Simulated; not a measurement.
# Ba3In2O6, r2SCAN: a self-consistent calculation at fixed positions

Program: an electronic-structure code (development build), plane waves with its own PAW datasets. The cell is strained, with displaced atoms. It was generated, and needn't be a real material.

## Input

Lengths are in Å, energies in eV and positions fractional. Keys for the starting density, mixing and convergence are left out.

```yaml
crystal:
  lattice:
    - [-0.051775, 4.174347, 0.028013]
    - [4.223168, -0.051775, -0.100748]
    - [2.346295, 1.988828, -11.080314]
  atoms:
    - { symbol: Ba, position: [0.486111, 0.541548, 0.983252] }
    - { symbol: In, position: [0.088145, 0.102577, 0.799299] }
    - { symbol: In, position: [0.895734, 0.873746, 0.202842] }
    - { symbol: O, position: [0.222446, 0.235714, 0.583468] }
    - { symbol: O, position: [0.834274, 0.790148, 0.410706] }
    - { symbol: Ba, position: [0.612668, 0.70665, 0.637413] }
    - { symbol: Ba, position: [0.313151, 0.345178, 0.361919] }
    - { symbol: O, position: [0.096075, 0.549497, 0.844038] }
    - { symbol: O, position: [0.545982, 0.079137, 0.840729] }
    - { symbol: O, position: [0.939367, 0.416005, 0.161744] }
    - { symbol: O, position: [0.374168, 0.889133, 0.164235] }
kpoints:
  mp_grid: { grid: [5, 5, 2], shift: [0.0, 0.5, 0.0] }
magnetization:
  spin_polarized: false
scf:
  occupations: { method: gaussian, width: 0.0306 }
  lower_state_search: "off"
hamiltonian:
  pseudopotentials: { kind: paw }
  xc: r2scan
basis:
  ecutwfc: 500
```

## Result

- Free energy: -32537.4314 eV per cell, -2957.9483 eV per atom (its zero depends on the PAW datasets)
- Energy extrapolated to zero smearing: -32537.4314 eV per cell
- Valence electrons: 92
- k-points at the start of the run: 26
- Spin: not polarised

Electrons near each atom are the smooth valence density's integral over a sphere (radii in Å: Ba 1.40, In 1.40, O 0.95). The spheres may overlap, only waves up to 11 Å⁻¹ are summed, and the values aren't ionic charges.

| Atom | Electrons |
|---|---|
| Ba 1 | 7.47 |
| In 2 | 11.59 |
| In 3 | 11.66 |
| O 4 | 5.57 |
| O 5 | 5.58 |
| Ba 6 | 7.38 |
| Ba 7 | 7.39 |
| O 8 | 5.71 |
| O 9 | 5.72 |
| O 10 | 5.66 |
| O 11 | 5.70 |

Long-wave Fourier components of the smooth valence density, as its integral over the cell times exp(-iG·r), in electrons:

| h k l | d, Å | Re | Im |
|---|---|---|---|
| 0 0 1 | 11.034 | 7.08 | 0.38 |
| 0 0 2 | 5.517 | -17.3 | 2.15 |
| 0 1 1 | 4.180 | 10.5 | 2.42 |
| 1 0 0 | 4.110 | 7.63 | -5.12 |
| 0 1 0 | 4.108 | 4.95 | 2.84 |
| 1 0 1 | 4.091 | 8.72 | -4.73 |
| 0 1 2 | 3.736 | -6.86 | -1.03 |
| 0 0 3 | 3.678 | -20.9 | 2.78 |
| 1 0 -1 | 3.649 | -8.09 | 3.36 |
| 1 0 2 | 3.611 | -9.45 | 1.06 |
| 0 1 -1 | 3.587 | -11.2 | 0.06 |
| 0 1 3 | 3.124 | -15.2 | -0.35 |
| 1 0 -2 | 3.051 | -14.4 | -0.88 |
| 1 0 3 | 3.014 | -15.8 | -1.75 |

This state isn't known to be the ground state.
